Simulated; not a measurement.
# KMoPBO8, a composed functional: a self-consistent calculation at fixed positions

Program: an electronic-structure code (development build), plane waves with its own PAW datasets. The cell is a crystal's, with a point defect. It was generated, and needn't be a real material.

## Input

Lengths are in Å, energies in eV and positions fractional. Keys for the starting density, mixing and convergence are left out.

```yaml
crystal:
  lattice:
    - [3.955003, 2.577108, 0.010324]
    - [3.97816, -2.613148, -0.032116]
    - [0.649682, -0.065514, -7.759419]
  atoms:
    - { symbol: K, position: [6.2e-05, 0.981751, 0.009775] }
    - { symbol: Mo, position: [0.005094, 0.998189, 0.498596] }
    - { symbol: P, position: [0.629239, 0.620955, 0.712686] }
    - { symbol: B, position: [0.3845, 0.368581, 0.287616] }
    - { symbol: O, position: [0.283615, 0.76459, 0.675932] }
    - { symbol: O, position: [0.243096, 0.707056, 0.320519] }
    - { symbol: O, position: [0.72199, 0.240536, 0.31736] }
    - { symbol: O, position: [0.758844, 0.304461, 0.68064] }
    - { symbol: O, position: [0.767843, 0.761761, 0.562451] }
    - { symbol: O, position: [0.24545, 0.267704, 0.452017] }
    - { symbol: O, position: [0.667473, 0.699162, 0.889318] }
    - { symbol: O, position: [0.307274, 0.323856, 0.108281] }
kpoints:
  mp_grid: { grid: [4, 4, 3], shift: [0.5, 0.5, 0.0] }
magnetization:
  spin_polarized: false
scf:
  occupations: { method: fermi_dirac }
  lower_state_search: "off"
hamiltonian:
  pseudopotentials: { kind: paw }
  xc: { exchange: rpbe, correlation: pbe }
total_charge: 2
basis:
  ecutwfc: 420
```

## Result

- Free energy: -11982.8489 eV per cell, -998.5707 eV per atom (its zero depends on the PAW datasets)
- Energy extrapolated to zero smearing: -11982.6529 eV per cell
- Valence electrons: 77
- k-points at the start of the run: 24
- Spin: not polarised

Electrons near each atom are the smooth valence density's integral over a sphere (radii in Å: K 1.40, Mo 1.40, P 1.39, B 1.15, O 0.95). The spheres may overlap, only waves up to 11 Å⁻¹ are summed, and the values aren't ionic charges.

| Atom | Electrons |
|---|---|
| K 1 | 7.81 |
| Mo 2 | 12.97 |
| P 3 | 10.54 |
| B 4 | 4.43 |
| O 5 | 5.89 |
| O 6 | 5.60 |
| O 7 | 5.65 |
| O 8 | 5.99 |
| O 9 | 5.89 |
| O 10 | 5.58 |
| O 11 | 5.71 |
| O 12 | 5.36 |

Long-wave Fourier components of the smooth valence density, as its integral over the cell times exp(-iG·r), in electrons:

| h k l | d, Å | Re | Im |
|---|---|---|---|
| 0 0 1 | 7.757 | -17.5 | 1.43 |
| 0 1 0 | 4.353 | 6.69 | 1.91 |
| 1 0 0 | 4.323 | 8.01 | 0.28 |
| 1 1 0 | 3.952 | 17.8 | 0.18 |
| 0 1 1 | 3.899 | -16.4 | -0.01 |
| 0 0 2 | 3.878 | 8.68 | -1.80 |
| 1 0 1 | 3.831 | -17.4 | -1.05 |
| 1 0 -1 | 3.723 | 6.14 | 1.52 |
| 0 1 -1 | 3.701 | 7.82 | 1.13 |
| 1 1 1 | 3.651 | 6.43 | -1.07 |
| 1 1 -1 | 3.405 | -19.1 | 1.09 |
| 0 1 2 | 2.988 | 13.4 | 0.10 |
| 1 0 2 | 2.936 | 13.1 | -2.77 |
| 1 1 2 | 2.895 | -4.68 | 2.00 |

This state isn't known to be the ground state.
